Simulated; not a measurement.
# O6RbV2, LC-ωPBE: a self-consistent calculation at fixed positions

Program: an electronic-structure code (development build), plane waves with its own PAW datasets. The cell is a known structure type with other elements put in, then strained and with its atoms displaced. It was generated, and needn't be a real material.

## Input

Lengths are in Å, energies in eV and positions fractional. Keys for the starting density, mixing and convergence are left out.

```yaml
crystal:
  lattice:
    - [0.038758, 3.895427, -0.016259]
    - [5.02365, -1.896881, 0.063579]
    - [2.741192, 0.057894, -6.75535]
  atoms:
    - { symbol: O, position: [0.346678, 0.613895, 0.560658] }
    - { symbol: O, position: [0.691938, 0.410093, 0.425709] }
    - { symbol: Rb, position: [0.000398, 0.977471, 0.006702] }
    - { symbol: V, position: [0.18174, 0.382967, 0.351837] }
    - { symbol: V, position: [0.845509, 0.603938, 0.661839] }
    - { symbol: O, position: [0.372951, 0.675987, 0.126174] }
    - { symbol: O, position: [0.680494, 0.351246, 0.888132] }
    - { symbol: O, position: [0.03638, 0.039578, 0.317707] }
    - { symbol: O, position: [0.956969, 0.949112, 0.68284] }
kpoints:
  mp_grid: { grid: [3, 3, 2], shift: [0, 0, 0] }
magnetization:
  spin_polarized: false
scf:
  occupations: { method: methfessel_paxton, width: 0.0117 }
hamiltonian:
  pseudopotentials: { kind: paw }
  xc: lc_wpbe
basis:
  ecutwfc: 420
```

## Result

The hybrid ran on the mesh above. Its free energy and density were then corrected to a 5×4×3 mesh, by adding the change that a PBE run showed between the two meshes.

- Free energy: -12498.0360 eV per cell, -1388.6707 eV per atom (its zero depends on the PAW datasets)
- Valence electrons: 71
- k-points at the start of the run: 10
- Spin: not polarised

Electrons near each atom are the smooth valence density's integral over a sphere (radii in Å: O 0.95, Rb 1.40, V 1.40). The spheres may overlap, only waves up to 11 Å⁻¹ are summed, and the values aren't ionic charges.

| Atom | Electrons |
|---|---|
| O 1 | 5.60 |
| O 2 | 5.62 |
| Rb 3 | 7.63 |
| V 4 | 12.75 |
| V 5 | 13.05 |
| O 6 | 5.59 |
| O 7 | 5.64 |
| O 8 | 5.49 |
| O 9 | 5.52 |

Long-wave Fourier components of the smooth valence density, as its integral over the cell times exp(-iG·r), in electrons:

| h k l | d, Å | Re | Im |
|---|---|---|---|
| 0 0 1 | 6.785 | -12.1 | -0.60 |
| 0 1 1 | 4.759 | 4.67 | -0.05 |
| 0 1 0 | 4.693 | -13.3 | 1.79 |
| 1 0 0 | 3.617 | 13.2 | 0.92 |
| 1 -1 0 | 3.578 | 12.5 | -0.88 |
| 1 0 1 | 3.410 | -19.7 | 3.28 |
| 0 1 2 | 3.403 | 22.9 | -1.89 |
| 0 0 2 | 3.392 | -0.92 | 0.65 |
| 1 -1 -1 | 3.352 | -18.5 | 0.72 |
| 0 1 -1 | 3.332 | 19.8 | 1.45 |
| 1 0 -1 | 3.011 | 11.8 | -0.48 |
| 1 -1 1 | 3.006 | 12.7 | -2.97 |
| 1 0 2 | 2.682 | -6.01 | 0.12 |
| 1 -1 -2 | 2.641 | -3.82 | 0.20 |

This state isn't known to be the ground state.
